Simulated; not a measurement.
# In4Ge2, LDA: a self-consistent calculation at fixed positions

Program: an electronic-structure code (development build), plane waves with its own PAW datasets. The cell is a known structure type with other elements put in, then strained and with its atoms displaced. It was generated, and needn't be a real material.

## Input

Lengths are in Å, energies in eV and positions fractional. Keys for the starting density, mixing and convergence are left out.

```yaml
crystal:
  lattice:
    - [5.142401, 0.002093, -0.014472]
    - [-2.569388, 4.45362, 0.006298]
    - [-0.017284, -0.001293, 6.128897]
  atoms:
    - { symbol: In, position: [0.984772, 0.994523, 0.994422] }
    - { symbol: In, position: [0.006204, 0.996603, 0.503303] }
    - { symbol: In, position: [0.334034, 0.645589, 0.75041] }
    - { symbol: In, position: [0.654203, 0.318927, 0.254113] }
    - { symbol: Ge, position: [0.342112, 0.684877, 0.243865] }
    - { symbol: Ge, position: [0.65871, 0.345279, 0.773275] }
kpoints:
  mp_grid: { grid: [4, 4, 3], shift: [0.5, 0.0, 0.0] }
magnetization:
  spin_polarized: false
scf:
  occupations: { method: cold, width: 0.112 }
  lower_state_search: "off"
hamiltonian:
  pseudopotentials: { kind: paw }
  xc: lda
basis:
  ecutwfc: 420
```

## Result

- Free energy: -30259.2597 eV per cell, -5043.2100 eV per atom (its zero depends on the PAW datasets)
- Energy extrapolated to zero smearing: -30259.2592 eV per cell
- Valence electrons: 80
- k-points at the start of the run: 24
- Spin: not polarised

Electrons near each atom are the smooth valence density's integral over a sphere (radii in Å: In 1.40, Ge 1.40). The spheres may overlap, only waves up to 11 Å⁻¹ are summed, and the values aren't ionic charges.

| Atom | Electrons |
|---|---|
| In 1 | 11.42 |
| In 2 | 11.39 |
| In 3 | 11.47 |
| In 4 | 11.46 |
| Ge 5 | 12.66 |
| Ge 6 | 12.67 |

Long-wave Fourier components of the smooth valence density, as its integral over the cell times exp(-iG·r), in electrons:

| h k l | d, Å | Re | Im |
|---|---|---|---|
| 0 0 1 | 6.129 | 2.05 | 0.50 |
| 1 0 0 | 4.455 | -3.48 | 0.20 |
| 0 1 0 | 4.455 | -1.59 | 0.47 |
| 1 -1 0 | 4.452 | 0.06 | -0.34 |
| 1 0 -1 | 3.612 | 2.04 | 0.79 |
| 1 -1 -1 | 3.610 | -3.69 | -3.22 |
| 0 1 -1 | 3.604 | -4.55 | 2.30 |
| 0 1 1 | 3.603 | 2.63 | -3.43 |
| 1 0 1 | 3.595 | -4.00 | 3.04 |
| 1 -1 1 | 3.594 | 2.26 | 3.58 |
| 0 0 2 | 3.064 | -19.1 | 2.71 |
| 1 1 0 | 2.573 | 43.1 | 0.95 |
| 2 -1 0 | 2.571 | 43.1 | 1.45 |
| 1 -2 0 | 2.571 | 42.8 | 0.53 |

This state isn't known to be the ground state.
